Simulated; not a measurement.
# F6MnCs2K, BLYP: a self-consistent calculation at fixed positions

Program: an electronic-structure code (development build), plane waves with its own PAW datasets. The cell is a crystal's, with a point defect. It was generated, and needn't be a real material.

## Input

Lengths are in Å, energies in eV and positions fractional. Keys for the starting density, mixing and convergence are left out.

```yaml
crystal:
  lattice:
    - [0.10145, 6.061961, 0.03554]
    - [6.247776, 0.10145, -0.042812]
    - [3.205995, 3.055654, -4.432214]
  atoms:
    - { symbol: F, position: [0.23116, 0.204996, 0.568594] }
    - { symbol: F, position: [0.780519, 0.789173, 0.457259] }
    - { symbol: F, position: [0.216228, 0.194459, 0.010199] }
    - { symbol: F, position: [0.200973, 0.778074, 0.023568] }
    - { symbol: Mn, position: [0.795219, 0.798541, 0.998193] }
    - { symbol: F, position: [0.787178, 0.236448, 0.990024] }
    - { symbol: Cs, position: [0.271176, 0.756956, 0.499392] }
    - { symbol: Cs, position: [0.746887, 0.235734, 0.492865] }
    - { symbol: F, position: [0.024813, 0.004264, 0.008271] }
    - { symbol: K, position: [0.494143, 0.470205, 0.01736] }
kpoints:
  mp_grid: { grid: [4, 4, 4], shift: [0.5, 0.0, 0.5] }
magnetization:
  spin_polarized: false
scf:
  occupations: { method: fermi_dirac }
  lower_state_search: "off"
hamiltonian:
  pseudopotentials: { kind: paw }
  xc: blyp
basis:
  ecutwfc: 420
```

## Result

- Free energy: -21685.0641 eV per cell, -2168.5064 eV per atom (its zero depends on the PAW datasets)
- Energy extrapolated to zero smearing: -21684.7948 eV per cell
- Valence electrons: 84
- k-points at the start of the run: 32
- Spin: not polarised

Electrons near each atom are the smooth valence density's integral over a sphere (radii in Å: F 0.96, Mn 1.40, Cs 1.40, K 1.40). The spheres may overlap, only waves up to 11 Å⁻¹ are summed, and the values aren't ionic charges.

| Atom | Electrons |
|---|---|
| F 1 | 6.66 |
| F 2 | 6.66 |
| F 3 | 6.65 |
| F 4 | 6.63 |
| Mn 5 | 14.02 |
| F 6 | 6.65 |
| Cs 7 | 6.70 |
| Cs 8 | 6.70 |
| F 9 | 6.57 |
| K 10 | 8.04 |

Long-wave Fourier components of the smooth valence density, as its integral over the cell times exp(-iG·r), in electrons:

| h k l | d, Å | Re | Im |
|---|---|---|---|
| 0 1 1 | 5.138 | 7.94 | 4.42 |
| 0 1 0 | 5.070 | 11.4 | 4.47 |
| 1 0 0 | 5.029 | 8.80 | 4.76 |
| 1 0 1 | 4.973 | 9.32 | 4.68 |
| 0 0 1 | 4.428 | 21.4 | -1.11 |
| 1 1 1 | 4.422 | 11.9 | 1.23 |
| 1 -1 0 | 4.278 | 21.8 | -3.17 |
| 1 1 2 | 3.131 | 3.14 | 2.91 |
| 1 1 0 | 3.127 | 3.94 | 3.03 |
| 0 2 1 | 3.122 | 4.17 | 4.81 |
| 1 -1 -1 | 3.105 | 12.4 | -3.07 |
| 1 -1 1 | 3.049 | 11.7 | -2.41 |
| 2 0 1 | 3.030 | 2.92 | -0.96 |
| 1 2 2 | 2.687 | -7.53 | -5.18 |

This state isn't known to be the ground state.
